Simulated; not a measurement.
# Pd4Dy4Ga4, r2SCAN: a self-consistent calculation at fixed positions

Program: an electronic-structure code (development build), plane waves with its own PAW datasets. The cell is a known structure type with other elements put in, at an estimated volume. It was generated, and needn't be a real material.

## Input

Lengths are in Å, energies in eV and positions fractional. Keys for the starting density, mixing and convergence are left out.

```yaml
crystal:
  lattice:
    - [6.919438, 0.0, 0.0]
    - [0.0, 4.437991, 0.0]
    - [0.0, 0.0, 7.636709]
  atoms:
    - { symbol: Pd, position: [0.199, 0.25, 0.09] }
    - { symbol: Pd, position: [0.301, 0.75, 0.59] }
    - { symbol: Pd, position: [0.699, 0.25, 0.41] }
    - { symbol: Pd, position: [0.801, 0.75, 0.91] }
    - { symbol: Dy, position: [0.0, 0.25, 0.7] }
    - { symbol: Dy, position: [0.5, 0.75, 0.2] }
    - { symbol: Dy, position: [0.5, 0.25, 0.8] }
    - { symbol: Dy, position: [0.0, 0.75, 0.3] }
    - { symbol: Ga, position: [0.301, 0.25, 0.41] }
    - { symbol: Ga, position: [0.199, 0.75, 0.91] }
    - { symbol: Ga, position: [0.801, 0.25, 0.09] }
    - { symbol: Ga, position: [0.699, 0.75, 0.59] }
kpoints:
  mp_grid: { grid: [3, 4, 3], shift: [0.0, 0.0, 0.0] }
magnetization:
  spin_polarized: false
scf:
  occupations: { method: fermi_dirac }
  lower_state_search: standard
hamiltonian:
  pseudopotentials: { kind: paw }
  xc: r2scan
basis:
  ecutwfc: 500
```

## Result

- Free energy: -85568.5901 eV per cell, -7130.7158 eV per atom (its zero depends on the PAW datasets)
- Energy extrapolated to zero smearing: -85567.9470 eV per cell
- Valence electrons: 204
- k-points at the start of the run: 19 (the crystal's symmetry wasn't imposed)
- Spin: not polarised

Electrons near each atom are the smooth valence density's integral over a sphere (radii in Å: Pd 1.40, Dy 1.40, Ga 1.40). The spheres may overlap, only waves up to 11 Å⁻¹ are summed, and the values aren't ionic charges.

| Atom | Electrons |
|---|---|
| Pd 1 | 17.44 |
| Pd 2 | 17.44 |
| Pd 3 | 17.44 |
| Pd 4 | 17.44 |
| Dy 5 | 17.86 |
| Dy 6 | 17.86 |
| Dy 7 | 17.86 |
| Dy 8 | 17.86 |
| Ga 9 | 12.23 |
| Ga 10 | 12.23 |
| Ga 11 | 12.23 |
| Ga 12 | 12.23 |

Long-wave Fourier components of the smooth valence density, as its integral over the cell times exp(-iG·r), in electrons:

| h k l | d, Å | Re | Im |
|---|---|---|---|
| 1 0 1 | 5.128 | 7.93 | 0.00 |
| 1 0 -1 | 5.128 | 7.93 | 0.00 |
| 0 1 1 | 3.837 | 4.34 | 0.00 |
| 0 1 -1 | 3.837 | -4.34 | 0.00 |
| 0 0 2 | 3.818 | -6.65 | 0.00 |
| 2 0 0 | 3.460 | -17.7 | 0.00 |
| 1 1 1 | 3.356 | -9.69 | 0.00 |
| 1 1 -1 | 3.356 | -9.69 | 0.00 |
| 1 -1 1 | 3.356 | 9.71 | 0.00 |
| 1 -1 -1 | 3.356 | 9.71 | 0.00 |
| 1 0 2 | 3.343 | -10.4 | 0.00 |
| 1 0 -2 | 3.343 | 10.4 | 0.00 |
| 2 0 1 | 3.151 | -3.55 | 0.00 |
| 2 0 -1 | 3.151 | 3.55 | 0.00 |

This state isn't known to be the ground state.
